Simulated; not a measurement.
# Ge6Yb10, PBEsol: a self-consistent calculation at fixed positions

Program: an electronic-structure code (development build), plane waves with its own PAW datasets. The cell matches entry 1533952 of the Crystallography Open Database, at 0.985 times its volume per atom.

## Input

Lengths are in Å, energies in eV and positions fractional. Keys for the starting density, mixing and convergence are left out.

```yaml
crystal:
  lattice:
    - [8.37116353, 0.0, 0.0]
    - [-4.18558176, 7.24963856, 0.0]
    - [0.0, 0.0, 6.44180586]
  symmetry: { detect: false, time_reversal: true }
  atoms:
    - { symbol: Ge, position: [0.6073, 0.0, 0.25] }
    - { symbol: Ge, position: [0.6073, 0.6073, 0.75] }
    - { symbol: Ge, position: [0.0, 0.6073, 0.25] }
    - { symbol: Ge, position: [0.3927, 0.0, 0.75] }
    - { symbol: Ge, position: [0.3927, 0.3927, 0.25] }
    - { symbol: Ge, position: [0.0, 0.3927, 0.75] }
    - { symbol: Yb, position: [0.3333, 0.6667, 0.0], spin: 1.0 }
    - { symbol: Yb, position: [0.6666, 0.3333, 0.5], spin: 1.0 }
    - { symbol: Yb, position: [0.6667, 0.3333, 0.0], spin: 1.0 }
    - { symbol: Yb, position: [0.3334, 0.6667, 0.5], spin: 1.0 }
    - { symbol: Yb, position: [0.252, 0.0, 0.25], spin: 1.0 }
    - { symbol: Yb, position: [0.252, 0.252, 0.75], spin: 1.0 }
    - { symbol: Yb, position: [0.0, 0.252, 0.25], spin: 1.0 }
    - { symbol: Yb, position: [0.748, 0.0, 0.75], spin: 1.0 }
    - { symbol: Yb, position: [0.748, 0.748, 0.25], spin: 1.0 }
    - { symbol: Yb, position: [0.0, 0.748, 0.75], spin: 1.0 }
kpoints:
  mp_grid: { grid: [3, 3, 3], shift: [0.0, 0.0, 0.5] }
magnetization:
  spin_polarized: true
scf:
  occupations: { method: fermi_dirac, width: 0.0559 }
  lower_state_search: standard
hamiltonian:
  pseudopotentials: { kind: paw }
  xc: pbesol
basis:
  ecutwfc: 420
```

## Result

- Free energy: -162296.7729 eV per cell, -10143.5483 eV per atom (its zero depends on the PAW datasets)
- Energy extrapolated to zero smearing: -162296.5441 eV per cell
- Valence electrons: 324
- k-points at the start of the run: 14
- Spin: collinear, with every site's spin moment under 0.01 μB

Electrons near each atom are the smooth valence density's integral over a sphere (radii in Å: Ge 1.40, Yb 1.40). The spheres may overlap, only waves up to 11 Å⁻¹ are summed, and the values aren't ionic charges.

| Atom | Electrons |
|---|---|
| Ge 1 | 13.04 |
| Ge 2 | 13.03 |
| Ge 3 | 13.03 |
| Ge 4 | 13.04 |
| Ge 5 | 13.03 |
| Ge 6 | 13.03 |
| Yb 7 | 22.12 |
| Yb 8 | 22.12 |
| Yb 9 | 22.12 |
| Yb 10 | 22.12 |
| Yb 11 | 22.00 |
| Yb 12 | 22.00 |
| Yb 13 | 22.00 |
| Yb 14 | 22.00 |
| Yb 15 | 22.00 |
| Yb 16 | 22.00 |

Long-wave Fourier components of the smooth valence density, as its integral over the cell times exp(-iG·r), in electrons:

| h k l | d, Å | Re | Im |
|---|---|---|---|
| 1 0 0 | 7.250 | -15.9 | 0.00 |
| 1 -1 0 | 7.250 | -15.9 | 0.00 |
| 0 1 0 | 7.250 | -15.9 | 0.00 |
| 1 0 1 | 4.815 | 0.02 | 0.00 |
| 1 0 -1 | 4.815 | 0.02 | 0.00 |
| 1 -1 1 | 4.815 | -0.02 | 0.00 |
| 1 -1 -1 | 4.815 | -0.02 | 0.00 |
| 2 -1 0 | 4.186 | 6.85 | 0.00 |
| 1 1 0 | 4.186 | 6.85 | 0.00 |
| 1 -2 0 | 4.186 | 6.85 | 0.00 |
| 2 0 0 | 3.625 | -41.7 | 0.00 |
| 2 -2 0 | 3.625 | -41.7 | 0.00 |
| 0 2 0 | 3.625 | -41.8 | 0.00 |
| 2 -1 1 | 3.510 | 25.1 | 0.00 |

This state isn't known to be the ground state.
